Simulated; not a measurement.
# YRu2Ge2, a composed functional: a self-consistent calculation at fixed positions

Program: an electronic-structure code (development build), plane waves with its own PAW datasets. The cell is a known structure type with other elements put in, at an estimated volume. It was generated, and needn't be a real material.

## Input

Lengths are in Å, energies in eV and positions fractional. Keys for the starting density, mixing and convergence are left out.

```yaml
crystal:
  lattice:
    - [0.0, 4.303621, 0.0]
    - [4.303621, 0.0, 0.0]
    - [2.15181, 2.15181, -5.016965]
  atoms:
    - { symbol: "Y", position: [0.0, 0.0, 0.0] }
    - { symbol: Ru, position: [0.75, 0.25, 0.5] }
    - { symbol: Ru, position: [0.25, 0.75, 0.5] }
    - { symbol: Ge, position: [0.375, 0.375, 0.25] }
    - { symbol: Ge, position: [0.625, 0.625, 0.75] }
kpoints:
  mp_grid: { grid: [5, 5, 4], shift: [0.5, 0.5, 0.5] }
magnetization:
  spin_polarized: false
scf:
  occupations: { method: fermi_dirac }
  lower_state_search: "off"
hamiltonian:
  pseudopotentials: { kind: paw }
  xc: { exchange: pbe, correlation: pbe }
basis:
  ecutwfc: 420
```

## Result

- Free energy: -24199.1314 eV per cell, -4839.8263 eV per atom (its zero depends on the PAW datasets)
- Energy extrapolated to zero smearing: -24199.0827 eV per cell
- Valence electrons: 71
- k-points at the start of the run: 30
- Spin: not polarised

Electrons near each atom are the smooth valence density's integral over a sphere (radii in Å: Y 1.40, Ru 1.40, Ge 1.40). The spheres may overlap, only waves up to 11 Å⁻¹ are summed, and the values aren't ionic charges.

| Atom | Electrons |
|---|---|
| Y 1 | 8.73 |
| Ru 2 | 15.26 |
| Ru 3 | 15.26 |
| Ge 4 | 13.36 |
| Ge 5 | 13.36 |

Long-wave Fourier components of the smooth valence density, as its integral over the cell times exp(-iG·r), in electrons:

| h k l | d, Å | Re | Im |
|---|---|---|---|
| 0 0 1 | 5.017 | -18.5 | 0.00 |
| 0 1 0 | 3.955 | -8.83 | 0.00 |
| 0 1 1 | 3.955 | -8.83 | 0.00 |
| 1 0 0 | 3.955 | -8.83 | 0.00 |
| 1 0 1 | 3.955 | -8.83 | 0.00 |
| 1 1 1 | 3.043 | 5.18 | 0.00 |
| 1 -1 0 | 3.043 | 5.18 | 0.00 |
| 0 1 2 | 2.641 | 17.1 | 0.00 |
| 0 1 -1 | 2.641 | 17.1 | 0.00 |
| 1 0 2 | 2.641 | 17.1 | 0.00 |
| 1 0 -1 | 2.641 | 17.1 | 0.00 |
| 1 1 0 | 2.602 | 21.0 | 0.00 |
| 1 1 2 | 2.602 | 21.0 | 0.00 |
| 1 -1 1 | 2.602 | 21.0 | 0.00 |

This state isn't known to be the ground state.
